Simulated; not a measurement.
# GdBi2O4I, r2SCAN +U: a self-consistent calculation at fixed positions

Program: an electronic-structure code (development build), plane waves with its own PAW datasets. The cell is strained, with displaced atoms. It was generated, and needn't be a real material.

## Input

Lengths are in Å, energies in eV and positions fractional. Keys for the starting density, mixing and convergence are left out.

```yaml
crystal:
  lattice:
    - [4.047613, -0.020959, 0.137796]
    - [-0.020959, 3.971689, 0.000514]
    - [0.336198, 0.001255, 9.722336]
  atoms:
    - { symbol: Gd, position: [0.991026, 0.971876, 0.004182] }
    - { symbol: Bi, position: [0.49732, 0.507209, 0.744708] }
    - { symbol: Bi, position: [0.502842, 0.505212, 0.257179] }
    - { symbol: O, position: [0.497865, 0.98926, 0.853675] }
    - { symbol: O, position: [0.010243, 0.503278, 0.856383] }
    - { symbol: O, position: [0.502278, 0.003381, 0.15044] }
    - { symbol: O, position: [0.989059, 0.504917, 0.13551] }
    - { symbol: I, position: [0.989557, 0.998081, 0.498234] }
kpoints:
  mp_grid: { grid: [5, 5, 2], shift: [0.0, 0.0, 0.5] }
magnetization:
  spin_polarized: true
scf:
  occupations: { method: gaussian, width: 0.0377 }
hamiltonian:
  pseudopotentials: { kind: paw }
  xc: r2scan
  hubbard:
    projectors: all-electron-ortho-atomic
    sites: [{ species: Gd, l: f, u_eff: 4.53 }]
basis:
  ecutwfc: 500
```

## Result

- Free energy: -43976.1917 eV per cell, -5497.0240 eV per atom (its zero depends on the PAW datasets)
- Energy extrapolated to zero smearing: -43976.1917 eV per cell
- Valence electrons: 89
- k-points at the start of the run: 25
- Spin: collinear
- Total spin moment of the cell: about 7.0 μB

Electrons near each atom are the smooth valence density's integral over a sphere (radii in Å: Gd 1.40, Bi 1.40, O 0.95, I 1.40). The spheres may overlap, only waves up to 11 Å⁻¹ are summed, and the values aren't ionic charges. The spin moments are the program's own, from other spheres that don't overlap.

| Atom | Electrons | Spin moment, μB |
|---|---|---|
| Gd 1 | 15.66 | 6.87 |
| Bi 2 | 12.66 | 0.00 |
| Bi 3 | 12.63 | 0.00 |
| O 4 | 5.70 | -0.01 |
| O 5 | 5.70 | -0.01 |
| O 6 | 5.71 | -0.01 |
| O 7 | 5.71 | -0.02 |
| I 8 | 15.13 | 0.00 |

Eigenvalues of the Hubbard occupation matrices (spin up; spin down):

- Gd 1 4f: 1.00 1.00 1.00 1.00 1.00 1.00 1.00; 0.00 0.00 0.00 0.01 0.01 0.01 0.02

Long-wave Fourier components of the smooth valence density, as its integral over the cell times exp(-iG·r), in electrons:

| h k l | d, Å | Re | Im |
|---|---|---|---|
| 0 0 1 | 9.705 | 14.1 | -0.49 |
| 0 0 2 | 4.853 | 0.20 | -0.17 |
| 1 0 0 | 4.040 | 5.31 | 1.59 |
| 0 1 0 | 3.971 | 5.14 | 3.64 |
| 1 0 1 | 3.824 | 2.54 | -0.29 |
| 0 1 1 | 3.677 | 0.11 | 1.55 |
| 0 1 -1 | 3.675 | 0.85 | 2.97 |
| 1 0 -1 | 3.642 | 0.64 | 0.14 |
| 0 0 3 | 3.235 | -15.0 | -1.57 |
| 1 0 2 | 3.215 | 40.2 | 0.66 |
| 0 1 2 | 3.075 | 35.5 | 0.93 |
| 0 1 -2 | 3.072 | 36.0 | 1.62 |
| 1 0 -2 | 3.005 | 36.4 | 1.91 |
| 1 -1 0 | 2.847 | 16.7 | -0.16 |

This state isn't known to be the ground state.
